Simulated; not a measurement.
# Cr2In6B2, PBE with spin-orbit coupling: a self-consistent calculation at fixed positions

Program: an electronic-structure code (development build), plane waves with its own PAW datasets. The cell is a known structure type with other elements put in, at an estimated volume. It was generated, and needn't be a real material.

## Input

Lengths are in Å, energies in eV and positions fractional. Keys for the starting density, mixing and convergence are left out.

```yaml
crystal:
  lattice:
    - [3.024905, 5.239284, 0.0]
    - [-3.024905, 5.239284, 0.0]
    - [0.0, -3.492856, 6.275148]
  atoms:
    - { symbol: Cr, position: [0.0, 0.0, 0.0] }
    - { symbol: Cr, position: [0.5, 0.5, 0.5] }
    - { symbol: In, position: [0.95, 0.25, 0.75] }
    - { symbol: In, position: [0.55, 0.95, 0.75] }
    - { symbol: In, position: [0.25, 0.55, 0.75] }
    - { symbol: In, position: [0.05, 0.75, 0.25] }
    - { symbol: In, position: [0.45, 0.05, 0.25] }
    - { symbol: In, position: [0.75, 0.45, 0.25] }
    - { symbol: B, position: [0.25, 0.25, 0.75] }
    - { symbol: B, position: [0.75, 0.75, 0.25] }
kpoints:
  mp_grid: { grid: [4, 4, 3], shift: [0.5, 0.5, 0.0] }
magnetization:
  noncollinear: true
  spin_orbit: true
scf:
  occupations: { method: fermi_dirac }
hamiltonian:
  pseudopotentials: { kind: paw_fr }
  xc: pbe
basis:
  ecutwfc: 420
```

## Result

- Free energy: -40645.3945 eV per cell, -4064.5395 eV per atom (its zero depends on the PAW datasets)
- Energy extrapolated to zero smearing: -40645.1524 eV per cell
- Valence electrons: 112
- k-points at the start of the run: 16
- Spin: spinor wavefunctions, with every site's spin moment under 0.01 μB

Electrons near each atom are the smooth valence density's integral over a sphere (radii in Å: Cr 1.40, In 1.40, B 1.15). The spheres may overlap, only waves up to 11 Å⁻¹ are summed, and the values aren't ionic charges.

| Atom | Electrons |
|---|---|
| Cr 1 | 13.35 |
| Cr 2 | 13.35 |
| In 3 | 11.92 |
| In 4 | 11.92 |
| In 5 | 11.92 |
| In 6 | 11.92 |
| In 7 | 11.92 |
| In 8 | 11.92 |
| B 9 | 3.86 |
| B 10 | 3.86 |

Long-wave Fourier components of the smooth valence density, as its integral over the cell times exp(-iG·r), in electrons:

| h k l | d, Å | Re | Im |
|---|---|---|---|
| 1 1 0 | 4.578 | 11.1 | 0.00 |
| 0 1 -1 | 4.578 | 11.1 | 0.00 |
| 1 0 -1 | 4.578 | 11.1 | 0.00 |
| 0 1 1 | 3.501 | 30.7 | 0.00 |
| 1 0 1 | 3.501 | 30.7 | 0.00 |
| 1 1 -2 | 3.501 | 30.7 | 0.00 |
| 0 0 2 | 3.138 | -31.0 | 0.00 |
| 1 2 -1 | 3.025 | 0.38 | 0.00 |
| 2 1 -1 | 3.025 | 0.38 | 0.00 |
| 1 -1 0 | 3.025 | 0.38 | 0.00 |
| 1 2 0 | 2.725 | -34.2 | 0.00 |
| 1 -1 1 | 2.725 | -34.2 | 0.00 |
| 1 -1 -1 | 2.725 | 34.2 | 0.00 |
| 2 1 0 | 2.725 | 34.2 | 0.00 |

A later search on this cell and these settings reached a state 210 meV per atom lower, so the state above isn't the ground state.
